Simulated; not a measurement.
# NC, r2SCAN: a self-consistent calculation at fixed positions

Program: an electronic-structure code (development build), plane waves with its own PAW datasets. The system is an isolated atom, molecule or cluster in a periodic box.

## Input

Lengths are in Å, energies in eV and positions fractional. Keys for the starting density, mixing and convergence are left out.

```yaml
crystal:
  lattice:
    - [8.833502, 0.0, 0.0]
    - [0.0, 11.537955, 0.0]
    - [0.0, 0.0, 11.927552]
  atoms:
    - { symbol: "N", position: [0.447503, 0.876633, 0.292933] }
    - { symbol: C, position: [0.466703, 0.746823, 0.387947] }
kpoints:
  mp_grid: { grid: [1, 1, 1], shift: [0.0, 0.0, 0.0] }
magnetization:
  spin_polarized: false
scf:
  occupations: { method: fermi_dirac }
  lower_state_search: "off"
hamiltonian:
  pseudopotentials: { kind: paw }
  xc: r2scan
basis:
  ecutwfc: 500
```

## Result

- Free energy: -624.9285 eV per cell, -312.4643 eV per atom (its zero depends on the PAW datasets)
- Energy extrapolated to zero smearing: -624.8158 eV per cell
- Valence electrons: 9
- k-points at the start of the run: 1
- Spin: not polarised

Electrons near each atom are the smooth valence density's integral over a sphere (radii in Å: N 1.02, C 1.06). The spheres may overlap, only waves up to 11 Å⁻¹ are summed, and the values aren't ionic charges.

| Atom | Electrons |
|---|---|
| N 1 | 4.15 |
| C 2 | 2.90 |

Long-wave Fourier components of the smooth valence density, as its integral over the cell times exp(-iG·r), in electrons:

| h k l | d, Å | Re | Im |
|---|---|---|---|
| 0 0 1 | 11.928 | -4.15 | -7.17 |
| 0 1 0 | 11.538 | 3.45 | 7.15 |
| 1 0 0 | 8.834 | -8.08 | -2.31 |
| 0 1 1 | 8.293 | 4.67 | -6.85 |
| 0 1 -1 | 8.293 | -6.35 | -0.34 |
| 1 0 1 | 7.099 | 1.83 | 7.37 |
| 1 0 -1 | 7.099 | 5.67 | -5.48 |
| 1 1 0 | 7.014 | -1.30 | -7.50 |
| 1 -1 0 | 7.014 | -4.83 | 5.37 |
| 1 1 1 | 6.046 | -6.00 | 5.00 |
| 1 1 -1 | 6.046 | 5.90 | 2.04 |
| 1 -1 1 | 6.046 | 5.48 | 1.35 |
| 1 -1 -1 | 6.046 | -2.42 | -7.31 |
| 0 0 2 | 5.964 | -3.31 | 5.52 |

This state isn't known to be the ground state.
